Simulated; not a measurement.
# F6CdBi, PBE: a self-consistent calculation at fixed positions

Program: an electronic-structure code (development build), plane waves with its own PAW datasets. The cell is a known structure type with other elements put in, then strained and with its atoms displaced. It was generated, and needn't be a real material.

## Input

Lengths are in Å, energies in eV and positions fractional. Keys for the starting density, mixing and convergence are left out.

```yaml
crystal:
  lattice:
    - [5.727735, 0.024521, 0.028344]
    - [-2.842631, 4.971004, 0.023312]
    - [-2.831776, 1.687023, 5.030671]
  atoms:
    - { symbol: F, position: [0.385149, 0.965646, 0.201002] }
    - { symbol: F, position: [0.035816, 0.21961, 0.20529] }
    - { symbol: F, position: [0.799954, 0.610603, 0.224397] }
    - { symbol: F, position: [0.604571, 0.035016, 0.786391] }
    - { symbol: F, position: [0.956549, 0.789871, 0.774396] }
    - { symbol: F, position: [0.232892, 0.37415, 0.795444] }
    - { symbol: Cd, position: [0.000927, 0.001632, 0.0063] }
    - { symbol: Bi, position: [0.519606, 0.511926, 0.510301] }
kpoints:
  mp_grid: { grid: [4, 4, 4], shift: [0.5, 0.0, 0.5] }
magnetization:
  spin_polarized: false
scf:
  occupations: { method: fermi_dirac }
  lower_state_search: "off"
hamiltonian:
  pseudopotentials: { kind: paw }
  xc: pbe
basis:
  ecutwfc: 420
```

## Result

- Free energy: -25497.9013 eV per cell, -3187.2377 eV per atom (its zero depends on the PAW datasets)
- Energy extrapolated to zero smearing: -25497.8058 eV per cell
- Valence electrons: 77
- k-points at the start of the run: 32
- Spin: not polarised

Electrons near each atom are the smooth valence density's integral over a sphere (radii in Å: F 0.96, Cd 1.40, Bi 1.40). The spheres may overlap, only waves up to 11 Å⁻¹ are summed, and the values aren't ionic charges.

| Atom | Electrons |
|---|---|
| F 1 | 6.63 |
| F 2 | 6.64 |
| F 3 | 6.64 |
| F 4 | 6.62 |
| F 5 | 6.62 |
| F 6 | 6.64 |
| Cd 7 | 19.21 |
| Bi 8 | 12.19 |

Long-wave Fourier components of the smooth valence density, as its integral over the cell times exp(-iG·r), in electrons:

| h k l | d, Å | Re | Im |
|---|---|---|---|
| 0 0 1 | 5.032 | 14.9 | 0.18 |
| 1 0 0 | 4.755 | 11.0 | 0.92 |
| 0 1 0 | 4.710 | 11.7 | 0.06 |
| 1 -1 -1 | 4.700 | 10.6 | -0.45 |
| 0 1 1 | 4.187 | 26.3 | -2.43 |
| 1 -1 0 | 4.140 | 26.3 | -1.43 |
| 1 0 -1 | 4.129 | 24.9 | 0.16 |
| 1 0 1 | 3.032 | 22.7 | -4.56 |
| 1 -1 -2 | 2.999 | 22.4 | 1.92 |
| 0 1 -1 | 2.987 | 23.5 | -1.72 |
| 1 1 0 | 2.884 | 4.77 | -1.37 |
| 2 -1 -1 | 2.864 | 4.71 | -0.39 |
| 1 -2 -1 | 2.863 | 6.57 | 1.93 |
| 0 1 2 | 2.599 | 1.65 | -1.62 |

This state isn't known to be the ground state.
